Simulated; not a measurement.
# Mg4Na4As4, PBE: a self-consistent calculation at fixed positions

Program: an electronic-structure code (development build), plane waves with its own PAW datasets. The cell is a slab in vacuum. It was generated, and needn't be a real material.

## Input

Lengths are in Å, energies in eV and positions fractional. Keys for the starting density, mixing and convergence are left out.

```yaml
crystal:
  lattice:
    - [8.546872, 0.0, 0.0]
    - [0.07145, -4.325064, 0.0]
    - [0.0, 0.0, 23.77276599]
  atoms:
    - { symbol: Mg, position: [0.063482, 0.007024, 0.3813424] }
    - { symbol: Mg, position: [0.338944, 0.998437, 0.54218771] }
    - { symbol: Mg, position: [0.205483, 0.518203, 0.45925486] }
    - { symbol: Mg, position: [0.480342, 0.510245, 0.61721428] }
    - { symbol: Na, position: [0.67865, 0.008217, 0.357552] }
    - { symbol: Na, position: [0.948498, 0.018312, 0.51427288] }
    - { symbol: Na, position: [0.595784, 0.512264, 0.48369125] }
    - { symbol: Na, position: [0.86365, 0.519251, 0.642448] }
    - { symbol: As, position: [0.371681, 0.988342, 0.42352334] }
    - { symbol: As, position: [0.646417, 0.031537, 0.58260308] }
    - { symbol: As, position: [0.903687, 0.505237, 0.41332745] }
    - { symbol: As, position: [0.178589, 0.530873, 0.57476305] }
kpoints:
  mp_grid: { grid: [2, 4, 1], shift: [0.0, 0.5, 0.0] }
magnetization:
  spin_polarized: false
scf:
  occupations: { method: fermi_dirac }
  lower_state_search: "off"
hamiltonian:
  pseudopotentials: { kind: paw }
  xc: pbe
efield:
  axis: 3
  dipole_correction: true
basis:
  ecutwfc: 420
```

## Result

- Free energy: -33070.5027 eV per cell, -2755.8752 eV per atom (its zero depends on the PAW datasets)
- Energy extrapolated to zero smearing: -33070.5007 eV per cell
- Valence electrons: 136
- k-points at the start of the run: 4
- Spin: not polarised

Electrons near each atom are the smooth valence density's integral over a sphere (radii in Å: Mg 1.40, Na 1.40, As 1.40). The spheres may overlap, only waves up to 11 Å⁻¹ are summed, and the values aren't ionic charges.

| Atom | Electrons |
|---|---|
| Mg 1 | 8.88 |
| Mg 2 | 8.99 |
| Mg 3 | 8.98 |
| Mg 4 | 8.87 |
| Na 5 | 8.18 |
| Na 6 | 8.23 |
| Na 7 | 8.24 |
| Na 8 | 8.18 |
| As 9 | 14.02 |
| As 10 | 14.00 |
| As 11 | 14.02 |
| As 12 | 14.06 |

Long-wave Fourier components of the smooth valence density, as its integral over the cell times exp(-iG·r), in electrons:

| h k l | d, Å | Re | Im |
|---|---|---|---|
| 0 0 1 | 23.773 | -115 | -0.57 |
| 0 0 2 | 11.886 | 63.3 | 0.64 |
| 1 0 0 | 8.546 | -0.75 | -4.08 |
| 1 0 1 | 8.042 | 0.27 | -0.94 |
| 1 0 -1 | 8.042 | 2.38 | 15.9 |
| 0 0 3 | 7.924 | -6.40 | -0.02 |
| 1 0 2 | 6.939 | -0.70 | -0.19 |
| 1 0 -2 | 6.939 | -4.25 | -28.3 |
| 0 0 4 | 5.943 | -31.5 | -1.01 |
| 1 0 3 | 5.811 | 1.09 | 2.55 |
| 1 0 -3 | 5.811 | 4.84 | 31.8 |
| 1 0 4 | 4.879 | -0.68 | -2.25 |
| 1 0 -4 | 4.879 | -3.09 | -20.2 |
| 0 0 5 | 4.755 | 41.0 | 1.91 |

This state isn't known to be the ground state.
